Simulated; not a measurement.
# Au2Se8I2, PBEsol: a self-consistent calculation at fixed positions

Program: an electronic-structure code (development build), plane waves with its own PAW datasets. The cell is a known structure type with other elements put in, then strained and with its atoms displaced. It was generated, and needn't be a real material.

## Input

Lengths are in Å, energies in eV and positions fractional. Keys for the starting density, mixing and convergence are left out.

```yaml
crystal:
  lattice:
    - [4.7601, 0.022159, -0.082299]
    - [0.038216, 7.904642, -0.219665]
    - [-0.672709, -0.240908, 8.450258]
  atoms:
    - { symbol: Au, position: [0.488478, 0.994664, 0.003783] }
    - { symbol: Au, position: [0.462316, 0.521523, 0.980609] }
    - { symbol: Se, position: [0.066631, 0.255183, 0.643634] }
    - { symbol: Se, position: [0.917973, 0.749084, 0.339989] }
    - { symbol: Se, position: [0.466539, 0.997799, 0.705465] }
    - { symbol: Se, position: [0.588151, 0.516586, 0.328182] }
    - { symbol: Se, position: [0.56423, 0.955805, 0.325986] }
    - { symbol: Se, position: [0.380486, 0.492979, 0.672408] }
    - { symbol: I, position: [0.929325, 0.254702, 0.338998] }
    - { symbol: I, position: [0.052629, 0.759087, 0.659358] }
    - { symbol: Se, position: [0.130478, 0.213463, 0.041668] }
    - { symbol: Se, position: [0.875026, 0.746121, 0.95398] }
kpoints:
  mp_grid: { grid: [4, 3, 2], shift: [0.5, 0.5, 0.5] }
magnetization:
  spin_polarized: false
scf:
  occupations: { method: gaussian, width: 0.0689 }
  lower_state_search: "off"
hamiltonian:
  pseudopotentials: { kind: paw }
  xc: pbesol
basis:
  ecutwfc: 420
```

## Result

- Free energy: -84266.1977 eV per cell, -7022.1831 eV per atom (its zero depends on the PAW datasets)
- Energy extrapolated to zero smearing: -84266.1866 eV per cell
- Valence electrons: 200
- k-points at the start of the run: 12
- Spin: not polarised

Electrons near each atom are the smooth valence density's integral over a sphere (radii in Å: Au 1.40, Se 1.40, I 1.40). The spheres may overlap, only waves up to 11 Å⁻¹ are summed, and the values aren't ionic charges.

| Atom | Electrons |
|---|---|
| Au 1 | 17.80 |
| Au 2 | 17.66 |
| Se 3 | 14.87 |
| Se 4 | 14.97 |
| Se 5 | 14.86 |
| Se 6 | 14.89 |
| Se 7 | 14.90 |
| Se 8 | 14.96 |
| I 9 | 15.07 |
| I 10 | 15.07 |
| Se 11 | 14.87 |
| Se 12 | 14.79 |

Long-wave Fourier components of the smooth valence density, as its integral over the cell times exp(-iG·r), in electrons:

| h k l | d, Å | Re | Im |
|---|---|---|---|
| 0 0 1 | 8.428 | 5.11 | 2.31 |
| 0 1 0 | 7.895 | 2.58 | 8.46 |
| 0 1 -1 | 5.929 | 10.3 | 2.95 |
| 0 1 1 | 5.608 | 2.31 | 0.74 |
| 1 0 0 | 4.739 | -9.83 | -2.11 |
| 1 0 -1 | 4.311 | -52.7 | -5.29 |
| 0 0 2 | 4.214 | -1.05 | 6.12 |
| 1 1 0 | 4.071 | -24.4 | -2.15 |
| 1 -1 0 | 4.055 | 19.4 | 9.88 |
| 1 0 1 | 3.970 | 14.6 | -7.27 |
| 0 2 0 | 3.947 | 2.69 | -0.73 |
| 1 1 -1 | 3.837 | 3.32 | -1.53 |
| 0 1 -2 | 3.807 | 17.8 | 0.60 |
| 1 -1 -1 | 3.733 | 12.4 | -0.47 |

This state isn't known to be the ground state.
